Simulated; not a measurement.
# ClBIn2, PBE: a self-consistent calculation at fixed positions

Program: an electronic-structure code (development build), plane waves with its own PAW datasets. The cell is a known structure type with other elements put in, at an estimated volume. It was generated, and needn't be a real material.

## Input

Lengths are in Å, energies in eV and positions fractional. Keys for the starting density, mixing and convergence are left out.

```yaml
crystal:
  lattice:
    - [1.850639, 3.205394, 0.0]
    - [-1.850639, 3.205394, 0.0]
    - [0.0, -2.136929, 6.90084]
  atoms:
    - { symbol: Cl, position: [0.0, 0.0001, 0.0001] }
    - { symbol: B, position: [0.5, 0.5, 0.5] }
    - { symbol: In, position: [0.2322, 0.2322, 0.6966] }
    - { symbol: In, position: [0.7678, 0.7678, 0.3034] }
kpoints:
  mp_grid: { grid: [6, 6, 3], shift: [0.0, 0.0, 0.5] }
magnetization:
  spin_polarized: false
scf:
  occupations: { method: fermi_dirac }
  lower_state_search: "off"
hamiltonian:
  pseudopotentials: { kind: paw }
  xc: pbe
basis:
  ecutwfc: 420
```

## Result

- Free energy: -12430.2812 eV per cell, -3107.5703 eV per atom (its zero depends on the PAW datasets)
- Energy extrapolated to zero smearing: -12430.2529 eV per cell
- Valence electrons: 36
- k-points at the start of the run: 56
- Spin: not polarised

Electrons near each atom are the smooth valence density's integral over a sphere (radii in Å: Cl 1.28, B 1.15, In 1.40). The spheres may overlap, only waves up to 11 Å⁻¹ are summed, and the values aren't ionic charges.

| Atom | Electrons |
|---|---|
| Cl 1 | 6.17 |
| B 2 | 2.49 |
| In 3 | 11.37 |
| In 4 | 11.37 |

Long-wave Fourier components of the smooth valence density, as its integral over the cell times exp(-iG·r), in electrons:

| h k l | d, Å | Re | Im |
|---|---|---|---|
| 0 0 1 | 6.901 | -4.07 | 0.00 |
| 0 0 2 | 3.450 | -7.28 | -0.01 |
| 0 1 0 | 3.168 | 4.02 | 0.00 |
| 1 0 0 | 3.168 | 4.02 | 0.00 |
| 1 1 -1 | 3.168 | 4.01 | 0.00 |
| 0 1 -1 | 3.062 | -9.88 | 0.00 |
| 1 1 0 | 3.062 | -9.89 | 0.00 |
| 1 0 -1 | 3.062 | -9.88 | 0.00 |
| 0 1 1 | 2.725 | 16.5 | 0.00 |
| 1 0 1 | 2.725 | 16.5 | 0.00 |
| 1 1 -2 | 2.725 | 16.5 | 0.00 |
| 0 1 -2 | 2.535 | 8.53 | 0.00 |
| 1 0 -2 | 2.535 | 8.53 | 0.00 |
| 1 1 1 | 2.535 | 8.54 | 0.00 |

This state isn't known to be the ground state.
